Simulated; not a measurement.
# NiGa2K2Cl4, r2SCAN +U: a self-consistent calculation at fixed positions

Program: an electronic-structure code (development build), plane waves with its own PAW datasets. The cell is a slab in vacuum. It was generated, and needn't be a real material.

## Input

Lengths are in Å, energies in eV and positions fractional. Keys for the starting density, mixing and convergence are left out.

```yaml
crystal:
  lattice:
    - [7.005091, 0.0, 0.0]
    - [-3.076666, -6.232014, 0.0]
    - [0.0, 0.0, 16.6451]
  atoms:
    - { symbol: Ni, position: [0.611296, 0.328982, 0.307119], spin: -3.0 }
    - { symbol: Ga, position: [0.170386, 0.822055, 0.038848] }
    - { symbol: Ga, position: [0.516604, 0.487218, 0.2295] }
    - { symbol: K, position: [0.732821, 0.30357, 0.050191] }
    - { symbol: K, position: [0.004862, 0.017018, 0.225726] }
    - { symbol: Cl, position: [0.160231, 0.27466, 0.041354] }
    - { symbol: Cl, position: [0.965343, 0.537639, 0.230742] }
    - { symbol: Cl, position: [0.466694, 0.004323, 0.22508] }
    - { symbol: Cl, position: [0.708706, 0.821232, 0.054674] }
kpoints:
  mp_grid: { grid: [3, 3, 1], shift: [0.5, 0.5, 0.0] }
magnetization:
  spin_polarized: true
scf:
  occupations: { method: fermi_dirac, width: 0.0136 }
  lower_state_search: "off"
hamiltonian:
  pseudopotentials: { kind: paw }
  xc: r2scan
  hubbard:
    projectors: all-electron-ortho-atomic
    sites: [{ species: Ni, l: d, u_eff: 5.05 }]
basis:
  ecutwfc: 500
```

## Result

- Free energy: -20849.5982 eV per cell, -2316.6220 eV per atom (its zero depends on the PAW datasets)
- Valence electrons: 90
- Spin: collinear
- Total spin moment of the cell: about -2.0 μB

Electrons near each atom are the smooth valence density's integral over a sphere (radii in Å: Ni 1.38, Ga 1.40, K 1.40, Cl 1.28). The spheres may overlap, only waves up to 11 Å⁻¹ are summed, and the values aren't ionic charges. The spin moments are the program's own, from other spheres that don't overlap.

| Atom | Electrons | Spin moment, μB |
|---|---|---|
| Ni 1 | 17.46 | -0.97 |
| Ga 2 | 11.35 | -0.01 |
| Ga 3 | 12.03 | -0.04 |
| K 4 | 7.79 | 0.00 |
| K 5 | 7.79 | 0.00 |
| Cl 6 | 6.16 | -0.01 |
| Cl 7 | 6.18 | -0.03 |
| Cl 8 | 6.19 | -0.03 |
| Cl 9 | 6.15 | -0.02 |

Eigenvalues of the Hubbard occupation matrices (spin up; spin down):

- Ni 1 3d: 0.03 0.94 0.96 0.97 1.00; 0.96 0.97 0.98 1.00 1.00

Long-wave Fourier components of the smooth valence density, as its integral over the cell times exp(-iG·r), in electrons:

| h k l | d, Å | Re | Im |
|---|---|---|---|
| 0 0 1 | 16.645 | 32.5 | -61.5 |
| 0 0 2 | 8.323 | -16.9 | -15.7 |
| 1 0 0 | 6.281 | -10.6 | 9.77 |
| 0 1 0 | 6.232 | -7.84 | -12.3 |
| 1 -1 0 | 5.926 | 0.27 | -26.1 |
| 1 0 1 | 5.877 | 21.6 | 8.84 |
| 1 0 -1 | 5.877 | -1.30 | -20.4 |
| 0 1 1 | 5.836 | -6.63 | 18.1 |
| 0 1 -1 | 5.836 | 20.1 | -2.75 |
| 1 -1 1 | 5.583 | -22.9 | -2.45 |
| 1 -1 -1 | 5.583 | 19.8 | 4.00 |
| 0 0 3 | 5.548 | 22.0 | 12.7 |
| 1 0 2 | 5.014 | 12.9 | -21.2 |
| 1 0 -2 | 5.014 | 24.6 | -1.91 |

This state isn't known to be the ground state.
